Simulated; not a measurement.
# CaS2Pd6, RPBE with spin-orbit coupling: a self-consistent calculation at fixed positions

Program: an electronic-structure code (development build), plane waves with its own PAW datasets. The cell is a known structure type with other elements put in, at an estimated volume. It was generated, and needn't be a real material.

## Input

Lengths are in Å, energies in eV and positions fractional. Keys for the starting density, mixing and convergence are left out.

```yaml
crystal:
  lattice:
    - [5.576485, 0.0, 0.0]
    - [-2.788242, 4.829382, 0.0]
    - [0.0, 0.0, 5.344083]
  atoms:
    - { symbol: Ca, position: [0.0, 0.0, 0.0] }
    - { symbol: S, position: [0.33333, 0.66667, 0.5] }
    - { symbol: S, position: [0.66667, 0.33333, 0.5] }
    - { symbol: Pd, position: [0.373, 0.0, 0.2899] }
    - { symbol: Pd, position: [0.0, 0.373, 0.2899] }
    - { symbol: Pd, position: [0.627, 0.627, 0.2899] }
    - { symbol: Pd, position: [0.0, 0.627, 0.7101] }
    - { symbol: Pd, position: [0.627, 0.0, 0.7101] }
    - { symbol: Pd, position: [0.373, 0.373, 0.7101] }
kpoints:
  mp_grid: { grid: [4, 4, 4], shift: [0.0, 0.0, 0.0] }
magnetization:
  noncollinear: true
  spin_orbit: true
scf:
  occupations: { method: cold, width: 0.182 }
hamiltonian:
  pseudopotentials: { kind: paw_fr }
  xc: rpbe
basis:
  ecutwfc: 420
```

## Result

- Free energy: -45520.8283 eV per cell, -5057.8698 eV per atom (its zero depends on the PAW datasets)
- Energy extrapolated to zero smearing: -45520.8303 eV per cell
- Valence electrons: 130
- k-points at the start of the run: 13
- Spin: spinor wavefunctions, with every site's spin moment under 0.01 μB

Electrons near each atom are the smooth valence density's integral over a sphere (radii in Å: Ca 1.40, S 1.32, Pd 1.40). The spheres may overlap, only waves up to 11 Å⁻¹ are summed, and the values aren't ionic charges.

| Atom | Electrons |
|---|---|
| Ca 1 | 8.97 |
| S 2 | 7.32 |
| S 3 | 7.32 |
| Pd 4 | 17.87 |
| Pd 5 | 17.87 |
| Pd 6 | 17.87 |
| Pd 7 | 17.87 |
| Pd 8 | 17.87 |
| Pd 9 | 17.87 |

Long-wave Fourier components of the smooth valence density, as its integral over the cell times exp(-iG·r), in electrons:

| h k l | d, Å | Re | Im |
|---|---|---|---|
| 0 0 1 | 5.344 | -24.2 | 0.00 |
| 0 1 0 | 4.829 | -8.52 | 0.00 |
| 1 0 0 | 4.829 | -8.52 | 0.00 |
| 1 -1 0 | 4.829 | -8.52 | 0.00 |
| 0 1 1 | 3.583 | 12.3 | 0.00 |
| 0 1 -1 | 3.583 | 12.3 | 0.00 |
| 1 0 1 | 3.583 | 12.3 | 0.00 |
| 1 0 -1 | 3.583 | 12.3 | 0.00 |
| 1 -1 1 | 3.583 | 12.3 | 0.00 |
| 1 -1 -1 | 3.583 | 12.3 | 0.00 |
| 1 1 0 | 2.788 | -21.3 | 0.00 |
| 1 -2 0 | 2.788 | -21.3 | 0.00 |
| 2 -1 0 | 2.788 | -21.3 | 0.00 |
| 0 0 2 | 2.672 | -45.9 | 0.00 |

This state isn't known to be the ground state.
